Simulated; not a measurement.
# As4O8Bi2, LDA: a self-consistent calculation at fixed positions

Program: an electronic-structure code (development build), plane waves with its own PAW datasets. The cell is a known structure type with other elements put in, at an estimated volume. It was generated, and needn't be a real material.

## Input

Lengths are in Å, energies in eV and positions fractional. Keys for the starting density, mixing and convergence are left out.

```yaml
crystal:
  lattice:
    - [3.167154, 4.998181, 0.0]
    - [3.167154, -4.998181, 0.0]
    - [0.0, 0.0, -7.72068]
  atoms:
    - { symbol: As, position: [0.1882, 0.8118, 0.75] }
    - { symbol: As, position: [0.8118, 0.1882, 0.25] }
    - { symbol: O, position: [0.72758, 0.81244, 0.75] }
    - { symbol: O, position: [0.27242, 0.18756, 0.25] }
    - { symbol: O, position: [0.81244, 0.72758, 0.25] }
    - { symbol: O, position: [0.18756, 0.27242, 0.75] }
    - { symbol: O, position: [0.24929, 0.75071, 0.43598] }
    - { symbol: O, position: [0.75071, 0.24929, 0.93598] }
    - { symbol: O, position: [0.75071, 0.24929, 0.56402] }
    - { symbol: O, position: [0.24929, 0.75071, 0.06402] }
    - { symbol: As, position: [0.5, 0.5, 0.0] }
    - { symbol: As, position: [0.5, 0.5, 0.5] }
    - { symbol: Bi, position: [0.85361, 0.14639, 0.75] }
    - { symbol: Bi, position: [0.14639, 0.85361, 0.25] }
kpoints:
  mp_grid: { grid: [4, 4, 3], shift: [0.0, 0.0, 0.0] }
magnetization:
  spin_polarized: false
scf:
  occupations: { method: tetrahedron }
  lower_state_search: "off"
hamiltonian:
  pseudopotentials: { kind: paw }
  xc: lda
basis:
  ecutwfc: 420
```

## Result

- Free energy: -47677.9881 eV per cell, -3405.5706 eV per atom (its zero depends on the PAW datasets)
- Valence electrons: 138
- k-points at the start of the run: 14
- Spin: not polarised

Electrons near each atom are the smooth valence density's integral over a sphere (radii in Å: As 1.40, O 0.95, Bi 1.40). The spheres may overlap, only waves up to 11 Å⁻¹ are summed, and the values aren't ionic charges.

| Atom | Electrons |
|---|---|
| As 1 | 13.35 |
| As 2 | 13.35 |
| O 3 | 5.69 |
| O 4 | 5.69 |
| O 5 | 5.69 |
| O 6 | 5.69 |
| O 7 | 5.73 |
| O 8 | 5.73 |
| O 9 | 5.73 |
| O 10 | 5.73 |
| As 11 | 13.19 |
| As 12 | 13.19 |
| Bi 13 | 14.92 |
| Bi 14 | 14.92 |

Long-wave Fourier components of the smooth valence density, as its integral over the cell times exp(-iG·r), in electrons:

| h k l | d, Å | Re | Im |
|---|---|---|---|
| 0 1 0 | 5.351 | 1.11 | 0.00 |
| 1 0 0 | 5.351 | 1.11 | 0.00 |
| 1 -1 0 | 4.998 | -2.24 | 0.00 |
| 0 1 1 | 4.398 | 3.57 | 0.00 |
| 0 1 -1 | 4.398 | -3.57 | 0.00 |
| 1 0 1 | 4.398 | -3.57 | 0.00 |
| 1 0 -1 | 4.398 | 3.57 | 0.00 |
| 1 -1 1 | 4.196 | -13.8 | 0.00 |
| 1 -1 -1 | 4.196 | 13.8 | 0.00 |
| 0 0 2 | 3.860 | -25.7 | 0.00 |
| 1 1 0 | 3.167 | 57.1 | 0.00 |
| 0 1 2 | 3.131 | -40.0 | 0.00 |
| 0 1 -2 | 3.131 | -40.0 | 0.00 |
| 1 0 2 | 3.131 | -40.0 | 0.00 |

This state isn't known to be the ground state.
